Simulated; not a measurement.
# B4Au2Gd4Hg4, a composed functional +U: a self-consistent calculation at fixed positions

Program: an electronic-structure code (development build), plane waves with its own PAW datasets. The cell is a stack of two films. It was generated, and needn't be a real material.

## Input

Lengths are in Å, energies in eV and positions fractional. Keys for the starting density, mixing and convergence are left out.

```yaml
crystal:
  lattice:
    - [3.493629, 0.0224, -0.011314]
    - [0.023641, 3.623459, 0.034967]
    - [-0.073631, 0.215613, 21.365379]
  atoms:
    - { symbol: B, position: [0.182982, 0.414361, 0.055826] }
    - { symbol: B, position: [0.67092, 0.4664, 0.16741] }
    - { symbol: B, position: [0.67769, 0.457943, 0.090911] }
    - { symbol: B, position: [0.171584, 0.449411, 0.195827] }
    - { symbol: Au, position: [0.701338, 0.965631, 0.019904] }
    - { symbol: Au, position: [0.165596, 0.93931, 0.12414] }
    - { symbol: Gd, position: [0.05947, 0.112871, 0.285929] }
    - { symbol: Gd, position: [0.040855, 0.13841, 0.474788] }
    - { symbol: Gd, position: [0.072698, 0.098476, 0.655693] }
    - { symbol: Gd, position: [0.073357, 0.121195, 0.849103] }
    - { symbol: Hg, position: [0.555379, 0.624926, 0.375724] }
    - { symbol: Hg, position: [0.595004, 0.591355, 0.566536] }
    - { symbol: Hg, position: [0.569403, 0.609197, 0.75462] }
    - { symbol: Hg, position: [0.573114, 0.623887, 0.939715] }
kpoints:
  mp_grid: { grid: [5, 5, 1], shift: [0.5, 0.0, 0.0] }
magnetization:
  spin_polarized: false
scf:
  occupations: { method: fermi_dirac }
hamiltonian:
  pseudopotentials: { kind: paw }
  xc:
    exchange: { pbe: { weight: 1.0, kappa: 1.102, mu: 0.1022 } }
    correlation: pbesol
  hubbard:
    projectors: all-electron-ortho-atomic
    sites: [{ species: Gd, l: f, u_eff: 3.98 }]
basis:
  ecutwfc: 420
```

## Result

- Free energy: -117856.3302 eV per cell, -8418.3093 eV per atom (its zero depends on the PAW datasets)
- Energy extrapolated to zero smearing: -117856.2037 eV per cell
- Valence electrons: 202
- k-points at the start of the run: 13
- Spin: not polarised

Electrons near each atom are the smooth valence density's integral over a sphere (radii in Å: B 1.15, Au 1.40, Gd 1.40, Hg 1.40). The spheres may overlap, only waves up to 11 Å⁻¹ are summed, and the values aren't ionic charges.

| Atom | Electrons |
|---|---|
| B 1 | 2.74 |
| B 2 | 2.96 |
| B 3 | 3.12 |
| B 4 | 2.88 |
| Au 5 | 18.38 |
| Au 6 | 18.08 |
| Gd 7 | 16.01 |
| Gd 8 | 15.93 |
| Gd 9 | 15.93 |
| Gd 10 | 15.93 |
| Hg 11 | 18.68 |
| Hg 12 | 18.71 |
| Hg 13 | 18.65 |
| Hg 14 | 19.07 |

Eigenvalues of the Hubbard occupation matrices (for one spin):

- Gd 7 4f: 0.00 0.00 0.01 0.93 0.97 0.98 0.98
- Gd 8 4f: 0.00 0.00 0.00 0.97 0.97 0.98 0.98
- Gd 9 4f: 0.00 0.00 0.00 0.97 0.97 0.98 0.98
- Gd 10 4f: 0.00 0.00 0.00 0.96 0.97 0.98 0.99

Long-wave Fourier components of the smooth valence density, as its integral over the cell times exp(-iG·r), in electrons:

| h k l | d, Å | Re | Im |
|---|---|---|---|
| 0 0 1 | 21.362 | 5.47 | 6.73 |
| 0 0 2 | 10.681 | 14.3 | 1.08 |
| 0 0 3 | 7.121 | 9.42 | -6.36 |
| 0 0 4 | 5.340 | -5.90 | -10.8 |
| 0 0 5 | 4.272 | -5.03 | 13.9 |
| 0 1 0 | 3.623 | 11.4 | 9.95 |
| 0 1 1 | 3.583 | 13.0 | -3.21 |
| 0 0 6 | 3.560 | -0.17 | 12.0 |
| 0 1 -1 | 3.560 | 18.7 | 23.3 |
| 1 0 0 | 3.493 | -3.56 | 8.11 |
| 0 1 2 | 3.452 | 1.46 | -4.12 |
| 1 0 -1 | 3.451 | 5.37 | 15.5 |
| 1 0 1 | 3.444 | -15.2 | -8.31 |
| 0 1 -2 | 3.410 | 1.35 | 23.0 |

This state isn't known to be the ground state.
